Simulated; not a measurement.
# Cl2Sc2, HSE06: a self-consistent calculation at fixed positions

Program: an electronic-structure code (development build), plane waves with its own PAW datasets. The cell is a crystal's, with a point defect. It was generated, and needn't be a real material.

## Input

Lengths are in Å, energies in eV and positions fractional. Keys for the starting density, mixing and convergence are left out.

```yaml
crystal:
  lattice:
    - [3.385003, -0.069756, 0.050943]
    - [-1.752912, 3.00859, -0.021275]
    - [-1.582042, 1.038537, 8.274399]
  atoms:
    - { symbol: Cl, position: [0.427577, 0.669727, 0.158738] }
    - { symbol: Sc, position: [0.576346, 0.381168, 0.81178] }
    - { symbol: Cl, position: [0.205244, 0.74364, 0.692452] }
    - { symbol: Sc, position: [0.694112, 0.143082, 0.354182] }
kpoints:
  mp_grid: { grid: [4, 4, 1], shift: [0, 0, 0] }
magnetization:
  spin_polarized: false
scf:
  occupations: { method: fermi_dirac }
hamiltonian:
  pseudopotentials: { kind: paw }
  xc: hse06
basis:
  ecutwfc: 420
```

## Result

The hybrid ran on the mesh above. Its free energy and density were then corrected to a 6×6×2 mesh, by adding the change that a PBE run showed between the two meshes.

- Free energy: -6434.1285 eV per cell, -1608.5321 eV per atom (its zero depends on the PAW datasets)
- Valence electrons: 36
- k-points at the start of the run: 10
- Spin: not polarised

Electrons near each atom are the smooth valence density's integral over a sphere (radii in Å: Cl 1.28, Sc 1.40). The spheres may overlap, only waves up to 11 Å⁻¹ are summed, and the values aren't ionic charges.

| Atom | Electrons |
|---|---|
| Cl 1 | 6.35 |
| Sc 2 | 10.19 |
| Cl 3 | 6.66 |
| Sc 4 | 9.54 |

Long-wave Fourier components of the smooth valence density, as its integral over the cell times exp(-iG·r), in electrons:

| h k l | d, Å | Re | Im |
|---|---|---|---|
| 0 0 1 | 8.296 | -1.11 | 1.93 |
| 0 0 2 | 4.148 | -13.5 | 5.73 |
| 1 -1 -1 | 2.962 | -4.98 | -4.50 |
| 0 1 0 | 2.950 | -2.47 | -2.49 |
| 1 -1 0 | 2.926 | -6.67 | -1.36 |
| 0 1 1 | 2.893 | -5.13 | -4.26 |
| 1 0 0 | 2.879 | -9.38 | 3.78 |
| 1 0 -1 | 2.797 | -5.99 | -1.85 |
| 0 0 3 | 2.765 | -0.44 | -6.80 |
| 0 1 -1 | 2.678 | -3.86 | 7.18 |
| 1 -1 -2 | 2.670 | -2.06 | 4.71 |
| 1 0 1 | 2.649 | 0.90 | -2.02 |
| 1 -1 1 | 2.594 | 14.0 | 2.17 |
| 0 1 2 | 2.556 | 13.1 | 2.62 |

This state isn't known to be the ground state.
